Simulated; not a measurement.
# P2O6Al2, PBE: a self-consistent calculation at fixed positions

Program: an electronic-structure code (development build), plane waves with its own PAW datasets. The cell is a known structure type with other elements put in, at an estimated volume. It was generated, and needn't be a real material.

## Input

Lengths are in Å, energies in eV and positions fractional. Keys for the starting density, mixing and convergence are left out.

```yaml
crystal:
  lattice:
    - [2.479375, 4.294398, 0.0]
    - [-2.479375, 4.294398, 0.0]
    - [0.0, -2.862932, 4.118362]
  atoms:
    - { symbol: P, position: [0.0, 0.0, 0.0] }
    - { symbol: P, position: [0.5, 0.5, 0.5] }
    - { symbol: O, position: [0.4907, 0.4354, 0.8743] }
    - { symbol: O, position: [0.9482, 0.4907, 0.8743] }
    - { symbol: O, position: [0.4354, 0.9482, 0.8743] }
    - { symbol: O, position: [0.4482, 0.9354, 0.3743] }
    - { symbol: O, position: [0.9354, 0.9907, 0.3743] }
    - { symbol: O, position: [0.9907, 0.4482, 0.3743] }
    - { symbol: Al, position: [0.2222, 0.2222, 0.6666] }
    - { symbol: Al, position: [0.7222, 0.7222, 0.1666] }
kpoints:
  mp_grid: { grid: [5, 5, 5], shift: [0.0, 0.0, 0.5] }
magnetization:
  spin_polarized: false
scf:
  occupations: { method: gaussian, width: 0.2808 }
  lower_state_search: "off"
hamiltonian:
  pseudopotentials: { kind: paw }
  xc: pbe
basis:
  ecutwfc: 420
```

## Result

- Free energy: -5990.1810 eV per cell, -599.0181 eV per atom (its zero depends on the PAW datasets)
- Energy extrapolated to zero smearing: -5990.1810 eV per cell
- Valence electrons: 52
- k-points at the start of the run: 19
- Spin: not polarised

Electrons near each atom are the smooth valence density's integral over a sphere (radii in Å: P 1.39, O 0.95, Al 1.40). The spheres may overlap, only waves up to 11 Å⁻¹ are summed, and the values aren't ionic charges.

| Atom | Electrons |
|---|---|
| P 1 | 4.17 |
| P 2 | 4.17 |
| O 3 | 5.84 |
| O 4 | 5.84 |
| O 5 | 5.84 |
| O 6 | 5.84 |
| O 7 | 5.84 |
| O 8 | 5.84 |
| Al 9 | 5.88 |
| Al 10 | 5.88 |

Long-wave Fourier components of the smooth valence density, as its integral over the cell times exp(-iG·r), in electrons:

| h k l | d, Å | Re | Im |
|---|---|---|---|
| 0 1 -1 | 3.526 | -5.05 | 6.35 |
| 1 0 -1 | 3.526 | -5.05 | 6.35 |
| 1 1 0 | 3.526 | -5.05 | -6.35 |
| 1 1 -2 | 2.507 | -2.39 | 5.73 |
| 0 1 1 | 2.507 | -2.39 | -5.73 |
| 1 0 1 | 2.507 | -2.39 | -5.73 |
| 1 2 -1 | 2.479 | -5.79 | 0.00 |
| 2 1 -1 | 2.479 | -5.79 | 0.00 |
| 1 -1 0 | 2.479 | -5.79 | 0.00 |
| 1 2 0 | 2.124 | 3.25 | -3.18 |
| 1 2 -2 | 2.124 | -3.25 | -3.18 |
| 2 1 0 | 2.124 | -3.25 | 3.18 |
| 2 1 -2 | 2.124 | 3.25 | 3.18 |
| 1 -1 1 | 2.124 | 3.25 | -3.18 |

This state isn't known to be the ground state.
